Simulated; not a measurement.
# GeLa, PBE: a self-consistent calculation at fixed positions

Program: an electronic-structure code (development build), plane waves with its own PAW datasets. The cell is a known structure type with other elements put in, then strained and with its atoms displaced. It was generated, and needn't be a real material.

## Input

Lengths are in Å, energies in eV and positions fractional. Keys for the starting density, mixing and convergence are left out.

```yaml
crystal:
  lattice:
    - [0.047182, 2.920343, 3.003732]
    - [3.194482, -0.0904, 3.141314]
    - [3.09548, 2.958924, 0.008602]
  atoms:
    - { symbol: Ge, position: [0.971372, 0.057551, 0.97222] }
    - { symbol: La, position: [0.516586, 0.541938, 0.450761] }
kpoints:
  mp_grid: { grid: [5, 5, 5], shift: [0.5, 0.5, 0.0] }
magnetization:
  spin_polarized: false
scf:
  occupations: { method: fermi_dirac, width: 0.0104 }
  lower_state_search: "off"
hamiltonian:
  pseudopotentials: { kind: paw }
  xc: pbe
basis:
  ecutwfc: 420
```

## Result

- Free energy: -10546.2069 eV per cell, -5273.1034 eV per atom (its zero depends on the PAW datasets)
- Energy extrapolated to zero smearing: -10546.2067 eV per cell
- Valence electrons: 25
- k-points at the start of the run: 63
- Spin: not polarised

Electrons near each atom are the smooth valence density's integral over a sphere (radii in Å: Ge 1.40, La 1.40). The spheres may overlap, only waves up to 11 Å⁻¹ are summed, and the values aren't ionic charges.

| Atom | Electrons |
|---|---|
| Ge 1 | 12.97 |
| La 2 | 8.25 |

Long-wave Fourier components of the smooth valence density, as its integral over the cell times exp(-iG·r), in electrons:

| h k l | d, Å | Re | Im |
|---|---|---|---|
| 0 1 0 | 3.655 | 4.91 | -2.42 |
| 1 1 1 | 3.511 | 5.50 | 0.23 |
| 0 0 1 | 3.505 | 5.58 | 0.29 |
| 1 0 0 | 3.443 | 5.38 | 2.41 |
| 0 1 1 | 3.119 | 13.9 | -1.67 |
| 1 1 0 | 3.064 | 13.5 | -3.22 |
| 1 0 1 | 2.982 | 12.8 | 4.16 |
| 1 2 1 | 2.238 | 9.35 | -3.51 |
| 0 1 -1 | 2.183 | 8.29 | -5.01 |
| 1 -1 0 | 2.172 | 8.53 | 4.29 |
| 1 1 2 | 2.139 | 9.31 | 1.73 |
| 1 0 -1 | 2.136 | 9.31 | -0.69 |
| 2 1 1 | 2.094 | 9.08 | 1.01 |
| 0 2 1 | 1.911 | 4.76 | -3.38 |

This state isn't known to be the ground state.
